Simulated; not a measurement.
# B2Sc4Cl4S, PBE: a self-consistent calculation at fixed positions

Program: an electronic-structure code (development build), plane waves with its own PAW datasets. The cell is a crystal's, with a point defect. It was generated, and needn't be a real material.

## Input

Lengths are in Å, energies in eV and positions fractional. Keys for the starting density, mixing and convergence are left out.

```yaml
crystal:
  lattice:
    - [0.09354, 8.365992, -0.066809]
    - [4.049975, 0.04677, -0.062404]
    - [2.148511, 2.168487, -6.494156]
  atoms:
    - { symbol: B, position: [0.015218, 0.023297, 0.983576] }
    - { symbol: B, position: [0.489885, 0.001207, 0.007255] }
    - { symbol: Sc, position: [0.172679, 0.380553, 0.300969] }
    - { symbol: Sc, position: [0.678281, 0.3478, 0.311614] }
    - { symbol: Sc, position: [0.336802, 0.651466, 0.697294] }
    - { symbol: Sc, position: [0.832425, 0.653446, 0.694548] }
    - { symbol: Cl, position: [0.060088, 0.133379, 0.719101] }
    - { symbol: Cl, position: [0.566322, 0.122116, 0.720478] }
    - { symbol: Cl, position: [0.431634, 0.847813, 0.28478] }
    - { symbol: Cl, position: [0.921006, 0.861053, 0.273009] }
    - { symbol: S, position: [0.740098, 0.980888, 0.057838] }
kpoints:
  mp_grid: { grid: [3, 5, 3], shift: [0.0, 0.5, 0.0] }
magnetization:
  spin_polarized: false
scf:
  occupations: { method: fermi_dirac }
  lower_state_search: "off"
hamiltonian:
  pseudopotentials: { kind: paw }
  xc: pbe
basis:
  ecutwfc: 420
```

## Result

- Free energy: -14070.3569 eV per cell, -1279.1234 eV per atom (its zero depends on the PAW datasets)
- Energy extrapolated to zero smearing: -14070.1827 eV per cell
- Valence electrons: 84
- k-points at the start of the run: 23
- Spin: not polarised

Electrons near each atom are the smooth valence density's integral over a sphere (radii in Å: B 1.15, Sc 1.40, Cl 1.28, S 1.32). The spheres may overlap, only waves up to 11 Å⁻¹ are summed, and the values aren't ionic charges.

| Atom | Electrons |
|---|---|
| B 1 | 3.08 |
| B 2 | 2.96 |
| Sc 3 | 9.33 |
| Sc 4 | 9.53 |
| Sc 5 | 9.35 |
| Sc 6 | 9.39 |
| Cl 7 | 6.51 |
| Cl 8 | 6.42 |
| Cl 9 | 6.48 |
| Cl 10 | 6.46 |
| S 11 | 5.58 |

Long-wave Fourier components of the smooth valence density, as its integral over the cell times exp(-iG·r), in electrons:

| h k l | d, Å | Re | Im |
|---|---|---|---|
| 1 0 0 | 7.919 | -0.36 | 5.78 |
| 0 0 1 | 6.443 | -7.39 | -1.59 |
| 1 0 1 | 6.041 | 2.01 | 3.46 |
| 1 0 -1 | 4.358 | -1.35 | 2.66 |
| 2 0 1 | 3.996 | -7.15 | 3.05 |
| 2 0 0 | 3.959 | -4.59 | 1.26 |
| 0 1 1 | 3.896 | 2.55 | 0.49 |
| 0 1 0 | 3.828 | 0.44 | 1.86 |
| 1 1 1 | 3.657 | 1.58 | 2.93 |
| 1 -1 0 | 3.567 | -1.09 | 5.09 |
| 1 0 2 | 3.390 | 1.38 | 1.72 |
| 1 -1 -1 | 3.354 | -0.79 | 1.50 |
| 1 1 0 | 3.338 | -0.33 | 3.56 |
| 0 0 2 | 3.222 | -28.6 | -1.66 |

This state isn't known to be the ground state.
